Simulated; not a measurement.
# CdCrF6, r2SCAN: a self-consistent calculation at fixed positions

Program: an electronic-structure code (development build), plane waves with its own PAW datasets. The cell is a slab in vacuum. It was generated, and needn't be a real material.

## Input

Lengths are in Å, energies in eV and positions fractional. Keys for the starting density, mixing and convergence are left out.

```yaml
crystal:
  lattice:
    - [5.265605, 0.0, 0.0]
    - [2.561631, -4.491743, 0.0]
    - [0.0, 0.0, 20.75869825]
  atoms:
    - { symbol: Cd, position: [0.369373, 0.368175, 0.47542354] }
    - { symbol: Cr, position: [0.694193, 0.701762, 0.59053309] }
    - { symbol: F, position: [0.396969, 0.990439, 0.53711458] }
    - { symbol: F, position: [0.995708, 0.706468, 0.53791358] }
    - { symbol: F, position: [0.694366, 0.406521, 0.53611981] }
    - { symbol: F, position: [0.335038, 0.734554, 0.40946691] }
    - { symbol: F, position: [0.761104, 0.020821, 0.41527479] }
    - { symbol: F, position: [0.033502, 0.348385, 0.4113904] }
kpoints:
  mp_grid: { grid: [4, 4, 1], shift: [0.0, 0.5, 0.0] }
magnetization:
  spin_polarized: true
scf:
  occupations: { method: fermi_dirac, width: 0.1366 }
hamiltonian:
  pseudopotentials: { kind: paw }
  xc: r2scan
efield:
  axis: 3
  dipole_correction: true
basis:
  ecutwfc: 500
```

## Result

- Free energy: -16502.6604 eV per cell, -2062.8326 eV per atom (its zero depends on the PAW datasets)
- Energy extrapolated to zero smearing: -16502.5356 eV per cell
- Valence electrons: 76
- k-points at the start of the run: 8
- Spin: collinear
- Total spin moment of the cell: about -2.0 μB

Electrons near each atom are the smooth valence density's integral over a sphere (radii in Å: Cd 1.40, Cr 1.40, F 0.96). The spheres may overlap, only waves up to 11 Å⁻¹ are summed, and the values aren't ionic charges. The spin moments are the program's own, from other spheres that don't overlap.

| Atom | Electrons | Spin moment, μB |
|---|---|---|
| Cd 1 | 18.48 | 0.01 |
| Cr 2 | 13.36 | -2.75 |
| F 3 | 6.70 | 0.01 |
| F 4 | 6.70 | -0.01 |
| F 5 | 6.71 | 0.01 |
| F 6 | 6.43 | 0.59 |
| F 7 | 6.44 | 0.58 |
| F 8 | 6.44 | 0.57 |

Long-wave Fourier components of the smooth valence density, as its integral over the cell times exp(-iG·r), in electrons:

| h k l | d, Å | Re | Im |
|---|---|---|---|
| 0 0 1 | 20.759 | -69.4 | -1.98 |
| 0 0 2 | 10.379 | 51.6 | 3.07 |
| 0 0 3 | 6.920 | -28.4 | -2.60 |
| 0 0 4 | 5.190 | 6.53 | 0.46 |
| 1 0 0 | 4.574 | -12.4 | 0.46 |
| 1 1 0 | 4.511 | -9.37 | 6.79 |
| 0 1 0 | 4.492 | -13.0 | 2.05 |
| 1 0 1 | 4.467 | 3.75 | -1.39 |
| 1 0 -1 | 4.467 | 20.4 | 3.20 |
| 1 1 1 | 4.408 | 14.1 | -14.0 |
| 1 1 -1 | 4.408 | 2.31 | -1.71 |
| 0 1 1 | 4.390 | 4.39 | -1.46 |
| 0 1 -1 | 4.390 | 20.4 | 0.82 |
| 1 0 2 | 4.186 | 3.19 | -1.08 |

This state isn't known to be the ground state.
